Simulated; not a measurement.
# Hg2Sr4S8, RPBE: a self-consistent calculation at fixed positions

Program: an electronic-structure code (development build), plane waves with its own PAW datasets. The cell is a known structure type with other elements put in, then strained and with its atoms displaced. It was generated, and needn't be a real material.

## Input

Lengths are in Å, energies in eV and positions fractional. Keys for the starting density, mixing and convergence are left out.

```yaml
crystal:
  lattice:
    - [-0.008676, 4.020146, 0.000938]
    - [7.009536, -2.025213, 0.032962]
    - [-0.516267, 2.008206, -12.199021]
  atoms:
    - { symbol: Hg, position: [0.966992, 0.007744, 9.3e-05] }
    - { symbol: Hg, position: [0.016762, 0.506155, 0.497417] }
    - { symbol: Sr, position: [0.218273, 0.080216, 0.639638] }
    - { symbol: Sr, position: [0.766885, 0.921, 0.359457] }
    - { symbol: Sr, position: [0.362799, 0.540367, 0.848772] }
    - { symbol: Sr, position: [0.642768, 0.436445, 0.14432] }
    - { symbol: S, position: [0.680918, 0.30424, 0.93578] }
    - { symbol: S, position: [0.306728, 0.701751, 0.066655] }
    - { symbol: S, position: [0.000242, 0.824103, 0.819243] }
    - { symbol: S, position: [0.000107, 0.171389, 0.169042] }
    - { symbol: S, position: [0.641652, 0.820772, 0.573468] }
    - { symbol: S, position: [0.382353, 0.181486, 0.426245] }
    - { symbol: S, position: [0.863442, 0.375908, 0.677465] }
    - { symbol: S, position: [0.148996, 0.63107, 0.327026] }
kpoints:
  mp_grid: { grid: [5, 3, 2], shift: [0.5, 0.0, 0.5] }
magnetization:
  spin_polarized: false
scf:
  occupations: { method: gaussian, width: 0.0426 }
  lower_state_search: "off"
hamiltonian:
  pseudopotentials: { kind: paw }
  xc: rpbe
basis:
  ecutwfc: 420
```

## Result

- Free energy: -49115.1584 eV per cell, -3508.2256 eV per atom (its zero depends on the PAW datasets)
- Energy extrapolated to zero smearing: -49115.1495 eV per cell
- Valence electrons: 128
- k-points at the start of the run: 15
- Spin: not polarised

Electrons near each atom are the smooth valence density's integral over a sphere (radii in Å: Hg 1.40, Sr 1.40, S 1.32). The spheres may overlap, only waves up to 11 Å⁻¹ are summed, and the values aren't ionic charges.

| Atom | Electrons |
|---|---|
| Hg 1 | 18.56 |
| Hg 2 | 18.61 |
| Sr 3 | 8.17 |
| Sr 4 | 8.16 |
| Sr 5 | 8.14 |
| Sr 6 | 8.17 |
| S 7 | 5.27 |
| S 8 | 5.18 |
| S 9 | 5.27 |
| S 10 | 5.42 |
| S 11 | 5.25 |
| S 12 | 5.25 |
| S 13 | 5.35 |
| S 14 | 5.41 |

Long-wave Fourier components of the smooth valence density, as its integral over the cell times exp(-iG·r), in electrons:

| h k l | d, Å | Re | Im |
|---|---|---|---|
| 0 0 1 | 12.197 | -0.45 | 0.06 |
| 0 1 0 | 6.998 | -2.44 | -1.14 |
| 0 1 -1 | 6.196 | 15.8 | -2.08 |
| 0 0 2 | 6.098 | 28.8 | -0.02 |
| 0 1 1 | 5.951 | 15.7 | -3.08 |
| 0 1 -2 | 4.708 | 12.8 | 0.45 |
| 0 1 2 | 4.495 | -6.61 | -1.63 |
| 0 0 3 | 4.066 | 0.52 | -2.70 |
| 1 -1 1 | 3.828 | 27.9 | 3.77 |
| 1 0 0 | 3.820 | 27.2 | 1.80 |
| 1 -1 0 | 3.813 | 4.14 | 4.21 |
| 1 0 1 | 3.804 | 3.30 | 4.89 |
| 0 1 -3 | 3.589 | 36.0 | -1.64 |
| 1 -1 2 | 3.510 | -8.53 | 3.49 |

This state isn't known to be the ground state.
